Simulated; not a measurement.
# Se4Fe2, PBE: a self-consistent calculation at fixed positions

Program: an electronic-structure code (development build), plane waves with its own PAW datasets. The cell is a known structure type with other elements put in, at an estimated volume. It was generated, and needn't be a real material.

## Input

Lengths are in Å, energies in eV and positions fractional. Keys for the starting density, mixing and convergence are left out.

```yaml
crystal:
  lattice:
    - [3.827987, 0.0, 0.0]
    - [0.0, 3.827987, 0.0]
    - [0.0, 0.0, 7.821393]
  atoms:
    - { symbol: Se, position: [0.0, 0.0, 0.0] }
    - { symbol: Se, position: [0.5, 0.5, 0.0] }
    - { symbol: Se, position: [0.5, 0.0, 0.63] }
    - { symbol: Se, position: [0.0, 0.5, 0.37] }
    - { symbol: Fe, position: [0.5, 0.0, 0.27] }
    - { symbol: Fe, position: [0.0, 0.5, 0.73] }
kpoints:
  mp_grid: { grid: [5, 5, 3], shift: [0.0, 0.0, 0.0] }
magnetization:
  spin_polarized: false
scf:
  occupations: { method: fermi_dirac }
  lower_state_search: "off"
hamiltonian:
  pseudopotentials: { kind: paw }
  xc: pbe
basis:
  ecutwfc: 420
```

## Result

- Free energy: -30833.9255 eV per cell, -5138.9876 eV per atom (its zero depends on the PAW datasets)
- Energy extrapolated to zero smearing: -30833.7660 eV per cell
- Valence electrons: 96
- k-points at the start of the run: 12
- Spin: not polarised

Electrons near each atom are the smooth valence density's integral over a sphere (radii in Å: Se 1.40, Fe 1.40). The spheres may overlap, only waves up to 11 Å⁻¹ are summed, and the values aren't ionic charges.

| Atom | Electrons |
|---|---|
| Se 1 | 14.91 |
| Se 2 | 14.91 |
| Se 3 | 14.74 |
| Se 4 | 14.74 |
| Fe 5 | 15.12 |
| Fe 6 | 15.12 |

Long-wave Fourier components of the smooth valence density, as the integral over the cell of the density times exp(-iG·r), in electrons:

| h k l | d, Å | Re | Im |
|---|---|---|---|
| 0 0 1 | 7.821 | 5.54 | 0.00 |
| 0 0 2 | 3.911 | -1.70 | 0.00 |
| 0 1 1 | 3.438 | 0.00 | -7.16 |
| 0 1 -1 | 3.438 | 0.00 | 7.16 |
| 1 0 1 | 3.438 | 0.00 | 7.16 |
| 1 0 -1 | 3.438 | 0.00 | -7.16 |
| 0 1 2 | 2.736 | 0.00 | -14.9 |
| 0 1 -2 | 2.736 | 0.00 | 14.9 |
| 1 0 2 | 2.736 | 0.00 | 14.9 |
| 1 0 -2 | 2.736 | 0.00 | -14.9 |
| 1 1 0 | 2.707 | -21.3 | 0.00 |
| 1 -1 0 | 2.707 | -21.3 | 0.00 |
| 0 0 3 | 2.607 | 42.4 | 0.00 |
| 1 1 1 | 2.558 | 35.2 | 0.00 |

This state isn't known to be the ground state. Spin polarisation was switched off, and a magnetic state may lie much lower.
